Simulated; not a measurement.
# Sb2Fe2F4B4, r2SCAN: a self-consistent calculation at fixed positions

Program: an electronic-structure code (development build), plane waves with its own PAW datasets. The cell is a known structure type with other elements put in, at an estimated volume. It was generated, and needn't be a real material.

## Input

Lengths are in Å, energies in eV and positions fractional. Keys for the starting density, mixing and convergence are left out.

```yaml
crystal:
  lattice:
    - [0.0, 4.977899, 0.0]
    - [5.977342, -2.488949, 0.0]
    - [1.325603, 0.0, -5.357736]
  atoms:
    - { symbol: Sb, position: [0.18497, 0.0, 0.75] }
    - { symbol: Sb, position: [0.81503, 0.0, 0.25] }
    - { symbol: Fe, position: [0.5, 0.5, 0.0] }
    - { symbol: Fe, position: [0.0, 0.5, 0.5] }
    - { symbol: F, position: [0.7438, 0.3928, 0.8171] }
    - { symbol: F, position: [0.351, 0.6072, 0.6829] }
    - { symbol: F, position: [0.2562, 0.6072, 0.1829] }
    - { symbol: F, position: [0.649, 0.3928, 0.3171] }
    - { symbol: B, position: [0.1858, 0.1958, 0.0325] }
    - { symbol: B, position: [0.99, 0.8042, 0.4675] }
    - { symbol: B, position: [0.8142, 0.8042, 0.9675] }
    - { symbol: B, position: [0.01, 0.1958, 0.5325] }
kpoints:
  mp_grid: { grid: [4, 3, 4], shift: [0.0, 0.5, 0.5] }
magnetization:
  spin_polarized: false
scf:
  occupations: { method: fermi_dirac, width: 0.0433 }
  lower_state_search: "off"
hamiltonian:
  pseudopotentials: { kind: paw }
  xc: r2scan
basis:
  ecutwfc: 500
```

## Result

- Free energy: -25820.9973 eV per cell, -2151.7498 eV per atom (its zero depends on the PAW datasets)
- Energy extrapolated to zero smearing: -25820.9768 eV per cell
- Valence electrons: 102
- k-points at the start of the run: 24
- Spin: not polarised

Electrons near each atom are the smooth valence density's integral over a sphere (radii in Å: Sb 1.40, Fe 1.40, F 0.96, B 1.15). The spheres may overlap, only waves up to 11 Å⁻¹ are summed, and the values aren't ionic charges.

| Atom | Electrons |
|---|---|
| Sb 1 | 13.75 |
| Sb 2 | 13.75 |
| Fe 3 | 16.27 |
| Fe 4 | 16.27 |
| F 5 | 6.72 |
| F 6 | 6.72 |
| F 7 | 6.72 |
| F 8 | 6.72 |
| B 9 | 2.90 |
| B 10 | 2.89 |
| B 11 | 2.90 |
| B 12 | 2.89 |

Long-wave Fourier components of the smooth valence density, as its integral over the cell times exp(-iG·r), in electrons:

| h k l | d, Å | Re | Im |
|---|---|---|---|
| 0 1 0 | 5.802 | -20.9 | 0.00 |
| 1 0 0 | 4.575 | 7.04 | 0.00 |
| 1 -1 0 | 4.575 | 7.04 | 0.00 |
| 1 0 1 | 3.654 | -8.27 | 0.00 |
| 1 -1 -1 | 3.654 | 8.27 | 0.00 |
| 1 0 -1 | 3.327 | -38.4 | 0.00 |
| 1 -1 1 | 3.327 | 38.4 | 0.00 |
| 1 1 0 | 3.054 | 23.7 | 0.00 |
| 1 -2 0 | 3.054 | 23.7 | 0.00 |
| 0 2 0 | 2.901 | 40.2 | 0.00 |
| 1 1 1 | 2.901 | 39.1 | 0.00 |
| 1 -2 -1 | 2.901 | -39.2 | 0.00 |
| 0 1 2 | 2.691 | -17.6 | 0.00 |
| 0 0 2 | 2.679 | -4.23 | 0.00 |

This state isn't known to be the ground state.
